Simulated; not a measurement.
# Mn2N4Cl4, LDA +U: a self-consistent calculation at fixed positions

Program: an electronic-structure code (development build), plane waves with its own PAW datasets. The cell is a known structure type with other elements put in, at an estimated volume. It was generated, and needn't be a real material.

## Input

Lengths are in Å, energies in eV and positions fractional. Keys for the starting density, mixing and convergence are left out.

```yaml
crystal:
  lattice:
    - [-3.86138927, 0.0, 0.0]
    - [0.0, -8.08380954, 7.97579188]
    - [0.0, 4.04190477, 3.98789594]
  atoms:
    - { symbol: Mn, position: [0.0, 0.0, 0.0] }
    - { symbol: Mn, position: [0.0, 0.5, 0.0] }
    - { symbol: "N", position: [0.0, 0.375, 0.25] }
    - { symbol: "N", position: [0.0, 0.875, 0.25] }
    - { symbol: "N", position: [0.0, 0.125, 0.75] }
    - { symbol: "N", position: [0.0, 0.625, 0.75] }
    - { symbol: Cl, position: [0.5, 0.113, 0.226] }
    - { symbol: Cl, position: [0.5, 0.613, 0.226] }
    - { symbol: Cl, position: [0.5, 0.387, 0.774] }
    - { symbol: Cl, position: [0.5, 0.887, 0.774] }
kpoints:
  mp_grid: { grid: [5, 2, 3], shift: [0.5, 0.0, 0.0] }
magnetization:
  spin_polarized: false
scf:
  occupations: { method: fermi_dirac }
hamiltonian:
  pseudopotentials: { kind: paw }
  xc: lda
  hubbard:
    projectors: atomic
    sites: [{ species: Mn, l: d, u: 3.33, j: 0.91 }]
basis:
  ecutwfc: 420
```

## Result

- Free energy: -13328.8088 eV per cell, -1332.8809 eV per atom (its zero depends on the PAW datasets)
- Energy extrapolated to zero smearing: -13328.5414 eV per cell
- Valence electrons: 78
- k-points at the start of the run: 12
- Spin: not polarised

Electrons near each atom are the smooth valence density's integral over a sphere (radii in Å: Mn 1.40, N 1.02, Cl 1.28). The spheres may overlap, only waves up to 11 Å⁻¹ are summed, and the values aren't ionic charges.

| Atom | Electrons |
|---|---|
| Mn 1 | 14.26 |
| Mn 2 | 14.26 |
| N 3 | 4.15 |
| N 4 | 4.15 |
| N 5 | 4.15 |
| N 6 | 4.15 |
| Cl 7 | 5.97 |
| Cl 8 | 5.97 |
| Cl 9 | 5.97 |
| Cl 10 | 5.97 |

Eigenvalues of the Hubbard occupation matrices (for one spin):

- Mn 1 3d: 0.30 0.61 0.61 0.62 0.95
- Mn 2 3d: 0.30 0.61 0.61 0.62 0.95

Long-wave Fourier components of the smooth valence density, as its integral over the cell times exp(-iG·r), in electrons:

| h k l | d, Å | Re | Im |
|---|---|---|---|
| 0 0 1 | 5.678 | 29.7 | 0.00 |
| 0 2 0 | 5.678 | 29.7 | 0.00 |
| 0 2 -1 | 4.042 | 27.0 | 0.00 |
| 0 2 1 | 3.988 | 21.2 | 0.00 |
| 1 0 0 | 3.861 | 20.2 | 0.00 |
| 1 0 1 | 3.193 | 18.9 | 0.00 |
| 1 0 -1 | 3.193 | 18.9 | 0.00 |
| 1 2 0 | 3.193 | 18.9 | 0.00 |
| 1 -2 0 | 3.193 | 18.9 | 0.00 |
| 0 0 2 | 2.839 | -3.88 | 0.00 |
| 0 4 0 | 2.839 | -3.89 | 0.00 |
| 1 2 -1 | 2.792 | -4.27 | 0.00 |
| 1 -2 1 | 2.792 | -4.27 | 0.00 |
| 1 2 1 | 2.774 | 43.1 | 0.00 |

This state isn't known to be the ground state.
